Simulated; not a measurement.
# GdPdGa3, PBE: a self-consistent calculation at fixed positions

Program: an electronic-structure code (development build), plane waves with its own PAW datasets. The cell is a known structure type with other elements put in, at an estimated volume. It was generated, and needn't be a real material.

## Input

Lengths are in Å, energies in eV and positions fractional. Keys for the starting density, mixing and convergence are left out.

```yaml
crystal:
  lattice:
    - [0.0, 4.087586, 0.0]
    - [4.087586, 0.0, 0.0]
    - [2.043793, 2.043793, -5.226186]
  atoms:
    - { symbol: Gd, position: [0.11609, 0.11609, 0.76782] }
    - { symbol: Pd, position: [0.5141, 0.5141, 0.9718] }
    - { symbol: Ga, position: [0.86627, 0.36627, 0.26746] }
    - { symbol: Ga, position: [0.36627, 0.86627, 0.26746] }
    - { symbol: Ga, position: [0.7359, 0.7359, 0.5282] }
kpoints:
  mp_grid: { grid: [5, 5, 4], shift: [0.0, 0.0, 0.0] }
magnetization:
  spin_polarized: false
scf:
  occupations: { method: tetrahedron }
  lower_state_search: "off"
hamiltonian:
  pseudopotentials: { kind: paw }
  xc: pbe
basis:
  ecutwfc: 420
```

## Result

- Free energy: -27649.4122 eV per cell, -5529.8824 eV per atom (its zero depends on the PAW datasets)
- Valence electrons: 75
- k-points at the start of the run: 33
- Spin: not polarised

Electrons near each atom are the smooth valence density's integral over a sphere (radii in Å: Gd 1.40, Pd 1.40, Ga 1.40). The spheres may overlap, only waves up to 11 Å⁻¹ are summed, and the values aren't ionic charges.

| Atom | Electrons |
|---|---|
| Gd 1 | 15.91 |
| Pd 2 | 17.64 |
| Ga 3 | 12.28 |
| Ga 4 | 12.28 |
| Ga 5 | 12.60 |

Long-wave Fourier components of the smooth valence density, as its integral over the cell times exp(-iG·r), in electrons:

| h k l | d, Å | Re | Im |
|---|---|---|---|
| 0 0 1 | 5.226 | 3.25 | -3.16 |
| 0 1 0 | 3.807 | -5.17 | 3.06 |
| 0 1 1 | 3.807 | -5.17 | -3.06 |
| 1 0 0 | 3.807 | -5.17 | 3.06 |
| 1 0 1 | 3.807 | -5.17 | -3.06 |
| 1 1 1 | 2.890 | 12.5 | 0.00 |
| 1 -1 0 | 2.890 | 12.5 | 0.00 |
| 0 1 2 | 2.652 | -13.3 | 13.1 |
| 0 1 -1 | 2.652 | -13.3 | -13.1 |
| 1 0 2 | 2.652 | -13.3 | 13.1 |
| 1 0 -1 | 2.652 | -13.3 | -13.1 |
| 0 0 2 | 2.613 | -7.82 | 6.40 |
| 1 1 0 | 2.529 | 4.50 | -28.4 |
| 1 1 2 | 2.529 | 4.50 | 28.4 |

This state isn't known to be the ground state.
